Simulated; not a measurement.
# SBi2O4Br, PBE with spin-orbit coupling: a self-consistent calculation at fixed positions

Program: an electronic-structure code (development build), plane waves with its own PAW datasets. The cell is a known structure type with other elements put in, at an estimated volume. It was generated, and needn't be a real material.

## Input

Lengths are in Å, energies in eV and positions fractional. Keys for the starting density, mixing and convergence are left out.

```yaml
crystal:
  lattice:
    - [3.798645, 0.0, 0.0]
    - [0.0, 3.798645, 0.0]
    - [0.0, 0.0, 9.167636]
  atoms:
    - { symbol: S, position: [0.0, 0.0, 0.0] }
    - { symbol: Bi, position: [0.5, 0.5, 0.7344] }
    - { symbol: Bi, position: [0.5, 0.5, 0.2656] }
    - { symbol: O, position: [0.5, 0.0, 0.847] }
    - { symbol: O, position: [0.0, 0.5, 0.847] }
    - { symbol: O, position: [0.5, 0.0, 0.153] }
    - { symbol: O, position: [0.0, 0.5, 0.153] }
    - { symbol: Br, position: [0.0, 0.0, 0.5] }
kpoints:
  mp_grid: { grid: [5, 5, 2], shift: [0.5, 0.5, 0.5] }
magnetization:
  noncollinear: true
  spin_orbit: true
scf:
  occupations: { method: cold, width: 0.0287 }
hamiltonian:
  pseudopotentials: { kind: paw_fr }
  xc: pbe
basis:
  ecutwfc: 420
```

## Result

- Free energy: -30824.5227 eV per cell, -3853.0653 eV per atom (its zero depends on the PAW datasets)
- Energy extrapolated to zero smearing: -30824.5223 eV per cell
- Valence electrons: 67
- k-points at the start of the run: 6
- Spin: spinor wavefunctions, with every site's spin moment under 0.01 μB

Electrons near each atom are the smooth valence density's integral over a sphere (radii in Å: S 1.32, Bi 1.40, O 0.95, Br 1.40). The spheres may overlap, only waves up to 11 Å⁻¹ are summed, and the values aren't ionic charges.

| Atom | Electrons |
|---|---|
| S 1 | 4.67 |
| Bi 2 | 12.92 |
| Bi 3 | 12.92 |
| O 4 | 5.59 |
| O 5 | 5.59 |
| O 6 | 5.59 |
| O 7 | 5.59 |
| Br 8 | 6.08 |

Long-wave Fourier components of the smooth valence density, as its integral over the cell times exp(-iG·r), in electrons:

| h k l | d, Å | Re | Im |
|---|---|---|---|
| 0 0 1 | 9.168 | 9.62 | 0.00 |
| 0 0 2 | 4.584 | -19.8 | 0.00 |
| 0 1 0 | 3.799 | -11.9 | 0.00 |
| 1 0 0 | 3.799 | -11.9 | 0.00 |
| 0 1 1 | 3.509 | 1.21 | 0.00 |
| 0 1 -1 | 3.509 | 1.21 | 0.00 |
| 1 0 1 | 3.509 | 1.21 | 0.00 |
| 1 0 -1 | 3.509 | 1.21 | 0.00 |
| 0 0 3 | 3.056 | -13.1 | 0.00 |
| 0 1 2 | 2.925 | 20.0 | 0.00 |
| 0 1 -2 | 2.925 | 20.0 | 0.00 |
| 1 0 2 | 2.925 | 20.0 | 0.00 |
| 1 0 -2 | 2.925 | 20.0 | 0.00 |
| 1 1 0 | 2.686 | 1.60 | 0.00 |

This state isn't known to be the ground state.
